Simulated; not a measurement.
# Al8Lu4Ge7, r2SCAN: a self-consistent calculation at fixed positions

Program: an electronic-structure code (development build), plane waves with its own PAW datasets. The cell is a crystal's, with a point defect. It was generated, and needn't be a real material.

## Input

Lengths are in Å, energies in eV and positions fractional. Keys for the starting density, mixing and convergence are left out.

```yaml
crystal:
  lattice:
    - [8.449626, -0.032686, 0.001576]
    - [-4.25312, 7.344878, -0.002656]
    - [0.001253, -0.001715, 6.77856]
  atoms:
    - { symbol: Al, position: [0.165101, 0.337436, 0.654843] }
    - { symbol: Al, position: [0.155601, 0.841838, 0.638574] }
    - { symbol: Al, position: [0.666306, 0.318562, 0.653406] }
    - { symbol: Al, position: [0.656125, 0.820967, 0.641028] }
    - { symbol: Al, position: [0.344728, 0.179857, 0.374386] }
    - { symbol: Al, position: [0.323926, 0.660135, 0.333669] }
    - { symbol: Al, position: [0.851904, 0.179962, 0.342819] }
    - { symbol: Al, position: [0.847281, 0.69014, 0.368919] }
    - { symbol: Lu, position: [0.005159, 0.010708, 0.025743] }
    - { symbol: Lu, position: [0.995769, 0.504099, 0.010362] }
    - { symbol: Lu, position: [0.505653, 0.008525, 0.991815] }
    - { symbol: Lu, position: [0.50811, 0.506878, 0.000486] }
    - { symbol: Ge, position: [0.17138, 0.349054, 0.273294] }
    - { symbol: Ge, position: [0.164223, 0.83238, 0.268126] }
    - { symbol: Ge, position: [0.662385, 0.323862, 0.247013] }
    - { symbol: Ge, position: [0.648876, 0.819298, 0.260828] }
    - { symbol: Ge, position: [0.343612, 0.179043, 0.754501] }
    - { symbol: Ge, position: [0.332628, 0.655114, 0.756544] }
    - { symbol: Ge, position: [0.824121, 0.658668, 0.761034] }
kpoints:
  mp_grid: { grid: [3, 3, 3], shift: [0.0, 0.5, 0.5] }
magnetization:
  spin_polarized: false
scf:
  occupations: { method: cold, width: 0.1596 }
  lower_state_search: "off"
hamiltonian:
  pseudopotentials: { kind: paw }
  xc: r2scan
basis:
  ecutwfc: 500
```

## Result

- Free energy: -93422.4760 eV per cell, -4916.9724 eV per atom (its zero depends on the PAW datasets)
- Energy extrapolated to zero smearing: -93422.4726 eV per cell
- Valence electrons: 222
- k-points at the start of the run: 14
- Spin: not polarised

Electrons near each atom are the smooth valence density's integral over a sphere (radii in Å: Al 1.40, Lu 1.40, Ge 1.40). The spheres may overlap, only waves up to 11 Å⁻¹ are summed, and the values aren't ionic charges.

| Atom | Electrons |
|---|---|
| Al 1 | 2.04 |
| Al 2 | 2.04 |
| Al 3 | 1.98 |
| Al 4 | 2.02 |
| Al 5 | 2.09 |
| Al 6 | 2.20 |
| Al 7 | 2.02 |
| Al 8 | 2.08 |
| Lu 9 | 22.73 |
| Lu 10 | 22.76 |
| Lu 11 | 22.74 |
| Lu 12 | 22.80 |
| Ge 13 | 13.34 |
| Ge 14 | 13.30 |
| Ge 15 | 13.18 |
| Ge 16 | 13.22 |
| Ge 17 | 13.24 |
| Ge 18 | 13.18 |
| Ge 19 | 13.21 |

Long-wave Fourier components of the smooth valence density, as its integral over the cell times exp(-iG·r), in electrons:

| h k l | d, Å | Re | Im |
|---|---|---|---|
| 1 -1 0 | 7.345 | 6.37 | -10.8 |
| 0 1 0 | 7.328 | -10.3 | 9.48 |
| 1 0 0 | 7.296 | -9.08 | -9.85 |
| 0 0 1 | 6.779 | 78.0 | -16.5 |
| 1 -1 1 | 4.983 | 10.1 | 2.75 |
| 1 -1 -1 | 4.980 | -11.7 | -7.47 |
| 0 1 -1 | 4.978 | 7.00 | 6.46 |
| 0 1 1 | 4.975 | -9.40 | -8.56 |
| 1 0 1 | 4.966 | 6.89 | -7.58 |
| 1 0 -1 | 4.966 | -10.2 | 15.7 |
| 1 -2 0 | 4.244 | 11.3 | -3.31 |
| 2 -1 0 | 4.225 | 11.6 | -1.59 |
| 1 1 0 | 4.215 | -11.0 | -0.08 |
| 2 -2 0 | 3.672 | 32.2 | 12.6 |

This state isn't known to be the ground state.
